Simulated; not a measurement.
# S8Tl4Au2P2, a composed functional: a self-consistent calculation at fixed positions

Program: an electronic-structure code (development build), plane waves with its own PAW datasets. The cell is a slab in vacuum. It was generated, and needn't be a real material.

## Input

Lengths are in Å, energies in eV and positions fractional. Keys for the starting density, mixing and convergence are left out.

```yaml
crystal:
  lattice:
    - [6.709505, 0.0, 0.0]
    - [0.104368, 9.365056, 0.0]
    - [0.0, 0.0, 22.65627284]
  atoms:
    - { symbol: S, position: [0.518085, 0.230324, 0.5075515] }
    - { symbol: S, position: [0.003041, 0.746734, 0.57437493] }
    - { symbol: S, position: [0.533453, 0.745364, 0.56973599] }
    - { symbol: S, position: [0.019812, 0.209771, 0.50857354] }
    - { symbol: Tl, position: [0.245318, 0.133014, 0.37517204] }
    - { symbol: Tl, position: [0.737453, 0.823823, 0.41643095] }
    - { symbol: S, position: [0.262887, 0.458345, 0.62482797] }
    - { symbol: S, position: [0.759452, 0.472746, 0.45458229] }
    - { symbol: Au, position: [0.533136, 0.955512, 0.54175005] }
    - { symbol: Au, position: [0.010884, 0.973294, 0.53278859] }
    - { symbol: P, position: [0.284268, 0.689422, 0.61599173] }
    - { symbol: P, position: [0.766633, 0.262911, 0.46131522] }
    - { symbol: Tl, position: [0.26336, 0.512252, 0.48447355] }
    - { symbol: Tl, position: [0.762168, 0.415894, 0.59633354] }
    - { symbol: S, position: [0.265805, 0.833891, 0.41824405] }
    - { symbol: S, position: [0.728365, 0.169419, 0.38379845] }
kpoints:
  mp_grid: { grid: [3, 2, 1], shift: [0.5, 0.0, 0.0] }
magnetization:
  spin_polarized: false
scf:
  occupations: { method: fermi_dirac, width: 0.011 }
  lower_state_search: "off"
hamiltonian:
  pseudopotentials: { kind: paw }
  xc: { exchange: r2scan, correlation: pbesol }
efield:
  axis: 3
  dipole_correction: true
  amplitude: -0.097
basis:
  ecutwfc: 500
```

## Result

- Free energy: -81039.8214 eV per cell, -5064.9888 eV per atom (its zero depends on the PAW datasets)
- Energy extrapolated to zero smearing: -81039.8147 eV per cell
- Valence electrons: 148
- k-points at the start of the run: 4
- Spin: not polarised

Electrons near each atom are the smooth valence density's integral over a sphere (radii in Å: S 1.32, Tl 1.40, Au 1.40, P 1.39). The spheres may overlap, only waves up to 11 Å⁻¹ are summed, and the values aren't ionic charges.

| Atom | Electrons |
|---|---|
| S 1 | 5.52 |
| S 2 | 5.39 |
| S 3 | 5.81 |
| S 4 | 5.59 |
| Tl 5 | 11.12 |
| Tl 6 | 11.08 |
| S 7 | 5.23 |
| S 8 | 5.53 |
| Au 9 | 17.98 |
| Au 10 | 17.91 |
| P 11 | 4.82 |
| P 12 | 5.89 |
| Tl 13 | 11.11 |
| Tl 14 | 11.12 |
| S 15 | 5.04 |
| S 16 | 5.50 |

Long-wave Fourier components of the smooth valence density, as the integral over the cell of the density times exp(-iG·r), in electrons:

| h k l | d, Å | Re | Im |
|---|---|---|---|
| 0 0 1 | 22.656 | -130 | 2.86 |
| 0 0 2 | 11.328 | 86.4 | -7.17 |
| 0 1 0 | 9.365 | 20.4 | 2.15 |
| 0 1 1 | 8.655 | -26.8 | -14.4 |
| 0 1 -1 | 8.655 | -12.1 | 8.01 |
| 0 0 3 | 7.552 | -36.7 | 13.1 |
| 0 1 2 | 7.218 | 27.0 | 17.1 |
| 0 1 -2 | 7.218 | 6.41 | -7.47 |
| 1 0 0 | 6.709 | -1.89 | 3.15 |
| 1 0 1 | 6.433 | -0.04 | -4.46 |
| 1 0 -1 | 6.433 | 2.68 | -4.13 |
| 0 1 3 | 5.879 | -20.3 | -4.07 |
| 0 1 -3 | 5.879 | -5.08 | -3.90 |
| 1 0 2 | 5.773 | 2.21 | 6.13 |

This state isn't known to be the ground state.
